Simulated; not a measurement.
# Ru2Cs2, r2SCAN: a self-consistent calculation at fixed positions

Program: an electronic-structure code (development build), plane waves with its own PAW datasets. The cell is a known structure type with other elements put in, at an estimated volume. It was generated, and needn't be a real material.

## Input

Lengths are in Å, energies in eV and positions fractional. Keys for the starting density, mixing and convergence are left out.

```yaml
crystal:
  lattice:
    - [4.539685, 0.0, 0.0]
    - [-2.269842, 3.931486, 0.0]
    - [0.0, 0.0, 7.345087]
  atoms:
    - { symbol: Ru, position: [0.0, 0.0, 0.0] }
    - { symbol: Ru, position: [0.0, 0.0, 0.5] }
    - { symbol: Cs, position: [0.33333, 0.66667, 0.25] }
    - { symbol: Cs, position: [0.66666, 0.33333, 0.75] }
kpoints:
  mp_grid: { grid: [5, 5, 3], shift: [0.0, 0.0, 0.5] }
magnetization:
  spin_polarized: false
scf:
  occupations: { method: fermi_dirac }
  lower_state_search: "off"
hamiltonian:
  pseudopotentials: { kind: paw }
  xc: r2scan
basis:
  ecutwfc: 500
```

## Result

- Free energy: -23143.3118 eV per cell, -5785.8279 eV per atom (its zero depends on the PAW datasets)
- Energy extrapolated to zero smearing: -23143.1152 eV per cell
- Valence electrons: 50
- k-points at the start of the run: 10
- Spin: not polarised

Electrons near each atom are the smooth valence density's integral over a sphere (radii in Å: Ru 1.40, Cs 1.40). The spheres may overlap, only waves up to 11 Å⁻¹ are summed, and the values aren't ionic charges.

| Atom | Electrons |
|---|---|
| Ru 1 | 14.85 |
| Ru 2 | 14.85 |
| Cs 3 | 6.71 |
| Cs 4 | 6.71 |

Long-wave Fourier components of the smooth valence density, as its integral over the cell times exp(-iG·r), in electrons:

| h k l | d, Å | Re | Im |
|---|---|---|---|
| 0 1 0 | 3.932 | 19.2 | 0.00 |
| 1 0 0 | 3.932 | 19.2 | 0.00 |
| 1 -1 0 | 3.932 | 19.2 | 0.00 |
| 0 0 2 | 3.672 | 14.5 | 0.00 |
| 0 1 1 | 3.466 | 6.59 | 0.00 |
| 0 1 -1 | 3.466 | -6.59 | 0.00 |
| 1 0 1 | 3.466 | -6.59 | 0.00 |
| 1 0 -1 | 3.466 | 6.59 | 0.00 |
| 1 -1 1 | 3.466 | 6.59 | 0.00 |
| 1 -1 -1 | 3.466 | -6.59 | 0.00 |
| 0 1 2 | 2.684 | 19.7 | 0.00 |
| 0 1 -2 | 2.684 | 19.7 | 0.00 |
| 1 0 2 | 2.684 | 19.7 | 0.00 |
| 1 0 -2 | 2.684 | 19.7 | 0.00 |

This state isn't known to be the ground state.
